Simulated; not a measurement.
# Te2SbAg, LDA with spin-orbit coupling: a self-consistent calculation at fixed positions

Program: an electronic-structure code (development build), plane waves with its own PAW datasets. The cell is a known structure type with other elements put in, then strained and with its atoms displaced. It was generated, and needn't be a real material.

## Input

Lengths are in Å, energies in eV and positions fractional. Keys for the starting density, mixing and convergence are left out.

```yaml
crystal:
  lattice:
    - [2.089933, 3.562646, -0.04487]
    - [-2.116524, 3.577999, -0.050719]
    - [0.019131, -2.47709, 7.37754]
  atoms:
    - { symbol: Te, position: [0.214923, 0.281236, 0.733828] }
    - { symbol: Te, position: [0.745369, 0.755257, 0.267396] }
    - { symbol: Sb, position: [0.499272, 0.493592, 0.494367] }
    - { symbol: Ag, position: [0.010392, 0.99547, 0.02743] }
kpoints:
  mp_grid: { grid: [5, 5, 3], shift: [0.5, 0.0, 0.5] }
magnetization:
  noncollinear: true
  spin_orbit: true
scf:
  occupations: { method: fermi_dirac }
hamiltonian:
  pseudopotentials: { kind: paw_fr }
  xc: lda
basis:
  ecutwfc: 420
```

## Result

- Free energy: -27457.9940 eV per cell, -6864.4985 eV per atom (its zero depends on the PAW datasets)
- Energy extrapolated to zero smearing: -27457.9770 eV per cell
- Valence electrons: 66
- k-points at the start of the run: 38
- Spin: spinor wavefunctions, with every site's spin moment under 0.01 μB

Electrons near each atom are the smooth valence density's integral over a sphere (radii in Å: Te 1.40, Sb 1.40, Ag 1.40). The spheres may overlap, only waves up to 11 Å⁻¹ are summed, and the values aren't ionic charges.

| Atom | Electrons |
|---|---|
| Te 1 | 14.10 |
| Te 2 | 14.16 |
| Sb 3 | 13.09 |
| Ag 4 | 17.91 |

Long-wave Fourier components of the smooth valence density, as the integral over the cell of the density times exp(-iG·r), in electrons:

| h k l | d, Å | Re | Im |
|---|---|---|---|
| 0 0 1 | 7.344 | 0.91 | -3.46 |
| 0 0 2 | 3.672 | 2.22 | -3.97 |
| 0 1 0 | 3.578 | 2.31 | 0.23 |
| 1 0 0 | 3.558 | 6.04 | -0.74 |
| 1 1 -1 | 3.538 | 5.85 | 1.83 |
| 0 1 -1 | 3.469 | 2.87 | 5.11 |
| 1 0 -1 | 3.444 | 2.74 | -1.51 |
| 1 1 0 | 3.369 | 2.65 | -0.29 |
| 1 1 -2 | 3.032 | 39.6 | 3.96 |
| 0 1 1 | 3.012 | 40.1 | -3.38 |
| 1 0 1 | 3.005 | 39.4 | -0.41 |
| 0 1 -2 | 2.826 | 7.94 | 4.13 |
| 1 0 -2 | 2.809 | 5.23 | 4.14 |
| 1 1 1 | 2.738 | 5.43 | -3.10 |

This state isn't known to be the ground state.
